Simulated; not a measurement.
# Cu2Cr2S4, r2SCAN +U: a self-consistent calculation at fixed positions

Program: an electronic-structure code (development build), plane waves with its own PAW datasets. The cell is a known structure type with other elements put in, at an estimated volume. It was generated, and needn't be a real material.

## Input

Lengths are in Å, energies in eV and positions fractional. Keys for the starting density, mixing and convergence are left out.

```yaml
crystal:
  lattice:
    - [0.0, 5.43055772, 0.0]
    - [5.43055772, 0.0, 0.0]
    - [2.71527836, 2.71527836, -4.89179232]
  atoms:
    - { symbol: Cu, position: [0.0, 0.0, 0.0] }
    - { symbol: Cu, position: [0.75, 0.25, 0.5] }
    - { symbol: Cr, position: [0.5, 0.5, 0.0] }
    - { symbol: Cr, position: [0.25, 0.75, 0.5] }
    - { symbol: S, position: [0.375, 0.425, 0.75] }
    - { symbol: S, position: [0.575, 0.125, 0.25] }
    - { symbol: S, position: [0.875, 0.825, 0.75] }
    - { symbol: S, position: [0.175, 0.625, 0.25] }
kpoints:
  mp_grid: { grid: [4, 4, 4], shift: [0.0, 0.0, 0.0] }
magnetization:
  spin_polarized: true
scf:
  occupations: { method: fermi_dirac, width: 0.0161 }
hamiltonian:
  pseudopotentials: { kind: paw }
  xc: r2scan
  hubbard:
    projectors: all-electron-ortho-atomic
    sites:
      - { species: Cr, l: d, u_eff: 3.06 }
      - { species: Cu, l: d, u_eff: 6.85 }
basis:
  ecutwfc: 500
```

## Result

- Free energy: -23648.9179 eV per cell, -2956.1147 eV per atom (its zero depends on the PAW datasets)
- Energy extrapolated to zero smearing: -23648.9167 eV per cell
- Valence electrons: 90
- k-points at the start of the run: 36 (the crystal's symmetry wasn't imposed)
- Spin: collinear
- Total spin moment of the cell: about 6.0 μB

Electrons near each atom are the smooth valence density's integral over a sphere (radii in Å: Cu 1.40, Cr 1.40, S 1.32). The spheres may overlap, only waves up to 11 Å⁻¹ are summed, and the values aren't ionic charges. The spin moments are the program's own, from other spheres that don't overlap.

| Atom | Electrons | Spin moment, μB |
|---|---|---|
| Cu 1 | 18.43 | -0.01 |
| Cu 2 | 18.43 | -0.01 |
| Cr 3 | 14.12 | 2.74 |
| Cr 4 | 14.12 | 2.74 |
| S 5 | 5.68 | -0.15 |
| S 6 | 5.68 | -0.15 |
| S 7 | 5.68 | -0.15 |
| S 8 | 5.68 | -0.15 |

Long-wave Fourier components of the smooth valence density, as the integral over the cell of the density times exp(-iG·r), in electrons:

| h k l | d, Å | Re | Im |
|---|---|---|---|
| 0 1 0 | 4.748 | 3.40 | -3.40 |
| 1 0 0 | 4.748 | 3.40 | 3.40 |
| 0 1 1 | 4.748 | 3.40 | 3.40 |
| 1 0 1 | 4.748 | 3.40 | -3.40 |
| 1 1 0 | 3.021 | 48.1 | 10.2 |
| 1 -1 1 | 3.021 | 48.1 | 10.2 |
| 1 -1 -1 | 3.021 | 48.1 | -10.2 |
| 1 1 2 | 3.021 | 48.1 | -10.2 |
| 0 1 -1 | 2.796 | 6.28 | 6.28 |
| 1 0 -1 | 2.796 | 6.28 | -6.28 |
| 0 1 2 | 2.796 | 6.28 | -6.28 |
| 1 0 2 | 2.796 | 6.28 | 6.28 |
| 0 2 1 | 2.715 | 37.6 | 0.00 |
| 2 0 1 | 2.715 | 37.6 | 0.00 |

This state isn't known to be the ground state.
